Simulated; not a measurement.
# As4Ti2Ce2, r2SCAN: a self-consistent calculation at fixed positions

Program: an electronic-structure code (development build), plane waves with its own PAW datasets. The cell is a known structure type with other elements put in, at an estimated volume. It was generated, and needn't be a real material.

## Input

Lengths are in Å, energies in eV and positions fractional. Keys for the starting density, mixing and convergence are left out.

```yaml
crystal:
  lattice:
    - [3.99646593, 0.0, 0.0]
    - [0.0, 3.99646593, 0.0]
    - [0.0, 0.0, 10.14063557]
  atoms:
    - { symbol: As, position: [0.25, 0.25, 0.6581] }
    - { symbol: As, position: [0.75, 0.75, 0.3419] }
    - { symbol: Ti, position: [0.75, 0.25, 0.5] }
    - { symbol: Ti, position: [0.25, 0.75, 0.5] }
    - { symbol: Ce, position: [0.25, 0.25, 0.23844] }
    - { symbol: Ce, position: [0.75, 0.75, 0.76156] }
    - { symbol: As, position: [0.75, 0.25, 0.0] }
    - { symbol: As, position: [0.25, 0.75, 0.0] }
kpoints:
  mp_grid: { grid: [5, 5, 2], shift: [0.0, 0.0, 0.5] }
magnetization:
  spin_polarized: false
scf:
  occupations: { method: methfessel_paxton, width: 0.0138 }
  lower_state_search: standard
hamiltonian:
  pseudopotentials: { kind: paw }
  xc: r2scan
basis:
  ecutwfc: 500
```

## Result

- Free energy: -37654.6943 eV per cell, -4706.8368 eV per atom (its zero depends on the PAW datasets)
- Energy extrapolated to zero smearing: -37654.6945 eV per cell
- Valence electrons: 108
- k-points at the start of the run: 6
- Spin: not polarised

Electrons near each atom are the smooth valence density's integral over a sphere (radii in Å: As 1.40, Ti 1.40, Ce 1.40). The spheres may overlap, only waves up to 11 Å⁻¹ are summed, and the values aren't ionic charges.

| Atom | Electrons |
|---|---|
| As 1 | 14.50 |
| As 2 | 14.50 |
| Ti 3 | 11.17 |
| Ti 4 | 11.17 |
| Ce 5 | 9.35 |
| Ce 6 | 9.35 |
| As 7 | 13.99 |
| As 8 | 13.99 |

Long-wave Fourier components of the smooth valence density, as its integral over the cell times exp(-iG·r), in electrons:

| h k l | d, Å | Re | Im |
|---|---|---|---|
| 0 0 1 | 10.141 | -8.13 | 0.00 |
| 0 0 2 | 5.070 | 18.7 | 0.00 |
| 0 1 1 | 3.718 | 6.85 | 0.00 |
| 0 1 -1 | 3.718 | -6.85 | 0.00 |
| 1 0 1 | 3.718 | 6.85 | 0.00 |
| 1 0 -1 | 3.718 | -6.85 | 0.00 |
| 0 0 3 | 3.380 | 24.6 | 0.00 |
| 0 1 2 | 3.139 | -20.4 | 0.00 |
| 0 1 -2 | 3.139 | 20.4 | 0.00 |
| 1 0 2 | 3.139 | -20.4 | 0.00 |
| 1 0 -2 | 3.139 | 20.4 | 0.00 |
| 1 1 0 | 2.826 | 5.61 | 0.00 |
| 1 -1 0 | 2.826 | -5.61 | 0.00 |
| 1 1 1 | 2.722 | 15.2 | 0.00 |

This state isn't known to be the ground state.
